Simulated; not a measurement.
# Ta, PBE: a self-consistent calculation at fixed positions

Program: an electronic-structure code (development build), plane waves with its own PAW datasets. The cell matches entry 1541266 of the Crystallography Open Database, at 1.030 times its volume per atom.

## Input

Lengths are in Å, energies in eV and positions fractional. Keys for the starting density, mixing and convergence are left out.

```yaml
crystal:
  lattice:
    - [-1.66755, 1.66755, 1.66755]
    - [1.66755, -1.66755, 1.66755]
    - [1.66755, 1.66755, -1.66755]
  atoms:
    - { symbol: Ta, position: [0.0, 0.0, 0.0] }
kpoints:
  mp_grid: { grid: [7, 7, 7], shift: [0.0, 0.0, 0.0] }
magnetization:
  spin_polarized: false
scf:
  occupations: { method: fermi_dirac }
  lower_state_search: "off"
hamiltonian:
  pseudopotentials: { kind: paw }
  xc: pbe
basis:
  ecutwfc: 420
```

## Result

- Free energy: -9932.2920 eV per cell, -9932.2920 eV per atom (its zero depends on the PAW datasets)
- Energy extrapolated to zero smearing: -9932.2739 eV per cell
- Valence electrons: 13
- k-points at the start of the run: 20
- Spin: not polarised

Electrons near each atom are the smooth valence density's integral over a sphere (radii in Å: Ta 1.40). The spheres may overlap, only waves up to 11 Å⁻¹ are summed, and the values aren't ionic charges.

| Atom | Electrons |
|---|---|
| Ta 1 | 11.29 |

Long-wave Fourier components of the smooth valence density, as its integral over the cell times exp(-iG·r), in electrons:

| h k l | d, Å | Re | Im |
|---|---|---|---|
| 0 0 1 | 2.358 | 4.63 | 0.00 |
| 0 1 0 | 2.358 | 4.63 | 0.00 |
| 0 1 -1 | 2.358 | 4.63 | 0.00 |
| 1 0 0 | 2.358 | 4.63 | 0.00 |
| 1 0 -1 | 2.358 | 4.63 | 0.00 |
| 1 -1 0 | 2.358 | 4.63 | 0.00 |
| 1 1 -1 | 1.668 | 2.23 | 0.00 |
| 1 -1 1 | 1.668 | 2.23 | 0.00 |
| 1 -1 -1 | 1.668 | 2.23 | 0.00 |
| 0 1 1 | 1.361 | 1.05 | 0.00 |
| 0 1 -2 | 1.361 | 1.05 | 0.00 |
| 1 0 1 | 1.361 | 1.05 | 0.00 |
| 1 0 -2 | 1.361 | 1.05 | 0.00 |
| 1 -2 0 | 1.361 | 1.05 | 0.00 |

This state isn't known to be the ground state.
